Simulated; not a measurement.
# Ca5Au5Bi5, BLYP: a self-consistent calculation at fixed positions

Program: an electronic-structure code (development build), plane waves with its own PAW datasets. The cell is a slab in vacuum. It was generated, and needn't be a real material.

## Input

Lengths are in Å, energies in eV and positions fractional. Keys for the starting density, mixing and convergence are left out.

```yaml
crystal:
  lattice:
    - [4.892571, 0.0, 0.0]
    - [2.488695, 4.052794, 0.0]
    - [0.0, 0.0, 31.788145]
  atoms:
    - { symbol: Ca, position: [0.223918, 0.256191, 0.107989] }
    - { symbol: Ca, position: [0.58881, 0.577911, 0.231831] }
    - { symbol: Ca, position: [0.826978, 0.980341, 0.359018] }
    - { symbol: Ca, position: [0.15453, 0.325547, 0.486516] }
    - { symbol: Ca, position: [0.446214, 0.661351, 0.616384] }
    - { symbol: Au, position: [0.273705, 0.298958, 0.015589] }
    - { symbol: Au, position: [0.576192, 0.648459, 0.141429] }
    - { symbol: Au, position: [0.879649, 0.98422, 0.268375] }
    - { symbol: Au, position: [0.207099, 0.342018, 0.400445] }
    - { symbol: Au, position: [0.470647, 0.678475, 0.528786] }
    - { symbol: Bi, position: [0.58272, 0.675867, 0.050368] }
    - { symbol: Bi, position: [0.846021, 0.042101, 0.181465] }
    - { symbol: Bi, position: [0.21165, 0.35654, 0.297678] }
    - { symbol: Bi, position: [0.519654, 0.625758, 0.424778] }
    - { symbol: Bi, position: [0.796254, 0.965108, 0.553008] }
kpoints:
  mp_grid: { grid: [4, 5, 1], shift: [0.0, 0.5, 0.0] }
magnetization:
  spin_polarized: false
scf:
  occupations: { method: fermi_dirac }
  lower_state_search: "off"
hamiltonian:
  pseudopotentials: { kind: paw }
  xc: blyp
basis:
  ecutwfc: 420
```

## Result

- Free energy: -137126.5936 eV per cell, -9141.7729 eV per atom (its zero depends on the PAW datasets)
- Energy extrapolated to zero smearing: -137126.5011 eV per cell
- Valence electrons: 220
- k-points at the start of the run: 11
- Spin: not polarised

Electrons near each atom are the smooth valence density's integral over a sphere (radii in Å: Ca 1.40, Au 1.40, Bi 1.40). The spheres may overlap, only waves up to 11 Å⁻¹ are summed, and the values aren't ionic charges.

| Atom | Electrons |
|---|---|
| Ca 1 | 8.57 |
| Ca 2 | 8.68 |
| Ca 3 | 8.52 |
| Ca 4 | 8.52 |
| Ca 5 | 8.37 |
| Au 6 | 17.75 |
| Au 7 | 17.98 |
| Au 8 | 18.04 |
| Au 9 | 18.01 |
| Au 10 | 17.97 |
| Bi 11 | 12.89 |
| Bi 12 | 13.05 |
| Bi 13 | 12.99 |
| Bi 14 | 13.00 |
| Bi 15 | 12.98 |

Long-wave Fourier components of the smooth valence density, as the integral over the cell of the density times exp(-iG·r), in electrons:

| h k l | d, Å | Re | Im |
|---|---|---|---|
| 0 0 1 | 31.788 | -31.4 | -95.3 |
| 0 0 2 | 15.894 | 31.2 | -25.3 |
| 0 0 3 | 10.596 | -9.52 | -3.94 |
| 0 0 4 | 7.947 | 12.4 | -23.4 |
| 0 0 5 | 6.358 | 14.2 | 0.00 |
| 0 0 6 | 5.298 | -4.79 | -16.3 |
| 0 0 7 | 4.541 | 37.4 | 17.4 |
| 1 1 0 | 4.208 | -3.95 | -7.07 |
| 1 1 1 | 4.172 | -8.13 | -6.19 |
| 1 1 -1 | 4.172 | -20.6 | -10.5 |
| 1 0 0 | 4.169 | -27.2 | -4.50 |
| 1 0 1 | 4.134 | 6.25 | -4.05 |
| 1 0 -1 | 4.134 | -10.1 | 8.64 |
| 1 1 2 | 4.068 | -50.4 | -38.9 |

This state isn't known to be the ground state.
